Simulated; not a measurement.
# Ba2Ru2S4, PBE +U: a self-consistent calculation at fixed positions

Program: an electronic-structure code (development build), plane waves with its own PAW datasets. The cell is a known structure type with other elements put in, at an estimated volume. It was generated, and needn't be a real material.

## Input

Lengths are in Å, energies in eV and positions fractional. Keys for the starting density, mixing and convergence are left out.

```yaml
crystal:
  lattice:
    - [4.65836642, 0.0, 0.0]
    - [0.0, 9.10383159, 0.0]
    - [-0.03494028, 0.0, 4.65517747]
  atoms:
    - { symbol: Ba, position: [0.75, 0.1976, 0.75] }
    - { symbol: Ba, position: [0.25, 0.8024, 0.25] }
    - { symbol: Ru, position: [0.75, 0.5938, 0.75], spin: 2, spin_axis: [0.09288, 0.5954, -0.79805] }
    - { symbol: Ru, position: [0.25, 0.4062, 0.25], spin: 2, spin_axis: [0.46684, -0.08536, -0.88021] }
    - { symbol: S, position: [0.75, 0.849, 0.75] }
    - { symbol: S, position: [0.25, 0.151, 0.25] }
    - { symbol: S, position: [0.75, 0.5, 0.25] }
    - { symbol: S, position: [0.25, 0.5, 0.75] }
kpoints:
  mp_grid: { grid: [4, 2, 4], shift: [0.0, 0.0, 0.5] }
magnetization:
  noncollinear: true
  spin_orbit: false
scf:
  occupations: { method: fermi_dirac }
hamiltonian:
  pseudopotentials: { kind: paw }
  xc: pbe
  hubbard:
    projectors: all-electron-ortho-atomic
    sites: [{ species: Ru, l: d, u_eff: 0.73 }]
basis:
  ecutwfc: 420
```

## Result

- Free energy: -27271.3438 eV per cell, -3408.9180 eV per atom (its zero depends on the PAW datasets)
- Energy extrapolated to zero smearing: -27271.2290 eV per cell
- Valence electrons: 76
- k-points at the start of the run: 32
- Spin: spinor wavefunctions, with every site's spin moment under 0.01 μB

Electrons near each atom are the smooth valence density's integral over a sphere (radii in Å: Ba 1.40, Ru 1.40, S 1.32). The spheres may overlap, only waves up to 11 Å⁻¹ are summed, and the values aren't ionic charges.

| Atom | Electrons |
|---|---|
| Ba 1 | 7.34 |
| Ba 2 | 7.34 |
| Ru 3 | 15.15 |
| Ru 4 | 15.15 |
| S 5 | 5.36 |
| S 6 | 5.36 |
| S 7 | 5.41 |
| S 8 | 5.41 |

Eigenvalues of the Hubbard occupation matrices (spin and orbital together):

- Ru 3 4d: 0.49 0.49 0.65 0.66 0.80 0.80 0.81 0.81 0.93 0.93
- Ru 4 4d: 0.49 0.49 0.65 0.66 0.80 0.80 0.81 0.81 0.93 0.93

Long-wave Fourier components of the smooth valence density, as its integral over the cell times exp(-iG·r), in electrons:

| h k l | d, Å | Re | Im |
|---|---|---|---|
| 0 1 0 | 9.104 | -23.9 | 0.00 |
| 0 2 0 | 4.552 | 5.95 | 0.00 |
| 1 1 0 | 4.147 | -9.78 | 0.00 |
| 1 -1 0 | 4.147 | 9.78 | 0.00 |
| 0 1 1 | 4.145 | -9.77 | 0.00 |
| 0 1 -1 | 4.145 | 9.77 | 0.00 |
| 1 0 -1 | 3.305 | 29.1 | 0.00 |
| 1 0 1 | 3.280 | -28.9 | 0.00 |
| 1 2 0 | 3.256 | 18.1 | 0.00 |
| 1 -2 0 | 3.256 | -18.1 | 0.00 |
| 0 2 1 | 3.255 | 18.1 | 0.00 |
| 0 2 -1 | 3.255 | -18.1 | 0.00 |
| 1 1 -1 | 3.107 | -5.44 | 0.00 |
| 1 -1 -1 | 3.107 | -5.44 | 0.00 |

This state isn't known to be the ground state.
